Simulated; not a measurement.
# Ti2O2, r2SCAN: a self-consistent calculation at fixed positions

Program: an electronic-structure code (development build), plane waves with its own PAW datasets. The cell is a known structure type with other elements put in, at an estimated volume. It was generated, and needn't be a real material.

## Input

Lengths are in Å, energies in eV and positions fractional. Keys for the starting density, mixing and convergence are left out.

```yaml
crystal:
  lattice:
    - [4.52445311, 2.26222656, 2.26222656]
    - [2.26222656, 4.52445311, 2.26222656]
    - [2.26222656, 2.26222656, 4.52445311]
  atoms:
    - { symbol: Ti, position: [0.0, 0.0, 0.0], spin: 2.0 }
    - { symbol: Ti, position: [0.5, 0.5, 0.5], spin: 2.0 }
    - { symbol: O, position: [0.25, 0.25, 0.25] }
    - { symbol: O, position: [0.75, 0.75, 0.75] }
kpoints:
  mp_grid: { grid: [7, 7, 7], shift: [0.0, 0.0, 0.0] }
magnetization:
  spin_polarized: true
scf:
  occupations: { method: fermi_dirac, width: 0.0133 }
hamiltonian:
  pseudopotentials: { kind: paw }
  xc: r2scan
basis:
  ecutwfc: 500
```

## Result

- Free energy: -6150.2749 eV per cell, -1537.5687 eV per atom (its zero depends on the PAW datasets)
- Energy extrapolated to zero smearing: -6150.2740 eV per cell
- Valence electrons: 36
- k-points at the start of the run: 172 (the crystal's symmetry wasn't imposed)
- Spin: collinear
- Total spin moment of the cell: about 0.0 μB

Electrons near each atom are the smooth valence density's integral over a sphere (radii in Å: Ti 1.40, O 0.95). The spheres may overlap, only waves up to 11 Å⁻¹ are summed, and the values aren't ionic charges. The spin moments are the program's own, from other spheres that don't overlap.

| Atom | Electrons | Spin moment, μB |
|---|---|---|
| Ti 1 | 10.92 | -1.15 |
| Ti 2 | 10.92 | 1.15 |
| O 3 | 5.71 | 0.00 |
| O 4 | 5.71 | 0.00 |

Long-wave Fourier components of the smooth valence density, as its integral over the cell times exp(-iG·r), in electrons:

| h k l | d, Å | Re | Im |
|---|---|---|---|
| 2 2 2 | 2.612 | 4.96 | 0.00 |
| 0 1 1 | 2.612 | 4.96 | 0.00 |
| 1 1 0 | 2.612 | 4.96 | 0.00 |
| 1 0 1 | 2.612 | 4.96 | 0.00 |
| 1 2 1 | 2.262 | 18.4 | 0.00 |
| 2 1 1 | 2.262 | 18.4 | 0.00 |
| 1 1 2 | 2.262 | 18.4 | 0.00 |
| 2 3 3 | 1.600 | 11.0 | 0.00 |
| 3 3 2 | 1.600 | 11.0 | 0.00 |
| 3 2 3 | 1.600 | 11.0 | 0.00 |
| 0 1 -1 | 1.600 | 11.0 | 0.00 |
| 1 0 -1 | 1.600 | 11.0 | 0.00 |
| 1 -1 0 | 1.600 | 11.0 | 0.00 |
| 3 4 3 | 1.364 | 2.01 | 0.00 |

This state isn't known to be the ground state.
